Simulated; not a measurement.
# Sn4F10O2, PBE: a self-consistent calculation at fixed positions

Program: an electronic-structure code (development build), plane waves with its own PAW datasets. The cell is a slab in vacuum. It was generated, and needn't be a real material.

## Input

Lengths are in Å, energies in eV and positions fractional. Keys for the starting density, mixing and convergence are left out.

```yaml
crystal:
  lattice:
    - [5.689524, 0.0, 0.0]
    - [1.808233, 5.403392, 0.0]
    - [0.0, 0.0, 18.286906]
  atoms:
    - { symbol: Sn, position: [0.32887, 0.335037, 0.315972] }
    - { symbol: Sn, position: [0.129832, 0.126355, 0.164416] }
    - { symbol: Sn, position: [0.713159, 0.761709, 0.239497] }
    - { symbol: Sn, position: [0.525823, 0.53821, 0.03169] }
    - { symbol: F, position: [0.500775, 0.524708, 0.245242] }
    - { symbol: F, position: [0.96007, 0.955863, 0.237227] }
    - { symbol: F, position: [0.729901, 0.759543, 0.352674] }
    - { symbol: F, position: [0.735073, 0.735395, 0.132357] }
    - { symbol: F, position: [0.62901, 0.257456, 0.364389] }
    - { symbol: F, position: [0.226948, 0.830981, 0.117965] }
    - { symbol: F, position: [0.821422, 0.225967, 0.114833] }
    - { symbol: F, position: [0.22261, 0.667727, 0.367097] }
    - { symbol: F, position: [0.168287, 0.192989, 0.383919] }
    - { symbol: F, position: [0.296952, 0.2941, 0.091803] }
    - { symbol: O, position: [0.437871, 0.02744, 0.243297] }
    - { symbol: O, position: [0.035836, 0.432683, 0.243207] }
kpoints:
  mp_grid: { grid: [4, 4, 1], shift: [0.5, 0.5, 0.0] }
magnetization:
  spin_polarized: false
scf:
  occupations: { method: fermi_dirac }
  lower_state_search: "off"
hamiltonian:
  pseudopotentials: { kind: paw }
  xc: pbe
basis:
  ecutwfc: 420
```

## Result

- Free energy: -33312.4012 eV per cell, -2082.0251 eV per atom (its zero depends on the PAW datasets)
- Energy extrapolated to zero smearing: -33312.2964 eV per cell
- Valence electrons: 138
- k-points at the start of the run: 8
- Spin: not polarised

Electrons near each atom are the smooth valence density's integral over a sphere (radii in Å: Sn 1.40, F 0.96, O 0.95). The spheres may overlap, only waves up to 11 Å⁻¹ are summed, and the values aren't ionic charges.

| Atom | Electrons |
|---|---|
| Sn 1 | 12.99 |
| Sn 2 | 12.94 |
| Sn 3 | 12.92 |
| Sn 4 | 11.75 |
| F 5 | 6.74 |
| F 6 | 6.75 |
| F 7 | 6.59 |
| F 8 | 6.71 |
| F 9 | 6.72 |
| F 10 | 6.79 |
| F 11 | 6.74 |
| F 12 | 6.61 |
| F 13 | 6.70 |
| F 14 | 6.69 |
| O 15 | 5.83 |
| O 16 | 5.65 |

Long-wave Fourier components of the smooth valence density, as its integral over the cell times exp(-iG·r), in electrons:

| h k l | d, Å | Re | Im |
|---|---|---|---|
| 0 0 1 | 18.287 | 18.8 | -105 |
| 0 0 2 | 9.143 | -40.0 | -10.6 |
| 0 0 3 | 6.096 | 9.89 | -4.71 |
| 0 1 0 | 5.403 | -6.71 | -5.23 |
| 1 0 0 | 5.395 | -10.8 | -8.20 |
| 0 1 1 | 5.182 | -5.31 | 1.75 |
| 0 1 -1 | 5.182 | 0.69 | 3.66 |
| 1 0 1 | 5.175 | -8.66 | 5.53 |
| 1 0 -1 | 5.175 | 1.89 | -0.40 |
| 0 1 2 | 4.652 | -6.78 | -13.3 |
| 0 1 -2 | 4.652 | -13.0 | 6.36 |
| 1 0 2 | 4.647 | -3.05 | -10.8 |
| 1 0 -2 | 4.647 | -9.72 | 6.30 |
| 1 1 0 | 4.621 | -5.56 | -6.21 |

This state isn't known to be the ground state.
